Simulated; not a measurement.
# Te2Li4, HSE06: a self-consistent calculation at fixed positions

Program: an electronic-structure code (development build), plane waves with its own PAW datasets. The cell is strained, with displaced atoms. It was generated, and needn't be a real material.

## Input

Lengths are in Å, energies in eV and positions fractional. Keys for the starting density, mixing and convergence are left out.

```yaml
crystal:
  lattice:
    - [-3.277559, 6.566607, 3.301386]
    - [3.287211, 0.009288, 3.292463]
    - [3.290912, 3.287186, 0.005587]
  atoms:
    - { symbol: Te, position: [0.993923, 0.997735, 0.993363] }
    - { symbol: Te, position: [0.491875, 0.499743, 0.008132] }
    - { symbol: Li, position: [0.130581, 0.383157, 0.244675] }
    - { symbol: Li, position: [0.62371, 0.861261, 0.254234] }
    - { symbol: Li, position: [0.378714, 0.134432, 0.735286] }
    - { symbol: Li, position: [0.873937, 0.623489, 0.754249] }
kpoints:
  mp_grid: { grid: [1, 3, 3], shift: [0, 0, 0] }
magnetization:
  spin_polarized: false
scf:
  occupations: { method: fermi_dirac }
hamiltonian:
  pseudopotentials: { kind: paw }
  xc: hse06
basis:
  ecutwfc: 420
```

## Result

The hybrid ran on the mesh above. Its free energy and density were then corrected to a 3×5×5 mesh, by adding the change that a PBE run showed between the two meshes.

- Free energy: -14794.6145 eV per cell, -2465.7691 eV per atom (its zero depends on the PAW datasets)
- Valence electrons: 44
- k-points at the start of the run: 5
- Spin: not polarised

Electrons near each atom are the smooth valence density's integral over a sphere (radii in Å: Te 1.40, Li 1.40). The spheres may overlap, only waves up to 11 Å⁻¹ are summed, and the values aren't ionic charges.

| Atom | Electrons |
|---|---|
| Te 1 | 14.22 |
| Te 2 | 14.23 |
| Li 3 | 2.59 |
| Li 4 | 2.58 |
| Li 5 | 2.59 |
| Li 6 | 2.58 |

Long-wave Fourier components of the smooth valence density, as the integral over the cell of the density times exp(-iG·r), in electrons:

| h k l | d, Å | Re | Im |
|---|---|---|---|
| 1 0 0 | 7.592 | -0.12 | -0.21 |
| 0 1 1 | 3.968 | 0.03 | 1.43 |
| 0 1 0 | 3.965 | -0.31 | 0.25 |
| 1 0 1 | 3.960 | 0.11 | 1.05 |
| 1 1 1 | 3.803 | 22.6 | 1.08 |
| 2 0 0 | 3.796 | 22.5 | 2.03 |
| 0 0 1 | 3.795 | 22.5 | -0.12 |
| 1 -1 0 | 3.789 | 22.8 | 0.83 |
| 1 1 0 | 3.292 | 12.8 | 1.19 |
| 1 -1 -1 | 3.287 | 12.7 | 1.05 |
| 2 0 1 | 3.283 | 12.6 | 1.76 |
| 2 1 1 | 3.022 | 0.15 | 0.55 |
| 1 0 -1 | 3.017 | 0.38 | -0.95 |
| 2 -1 0 | 3.010 | -0.06 | -0.30 |

This state isn't known to be the ground state.
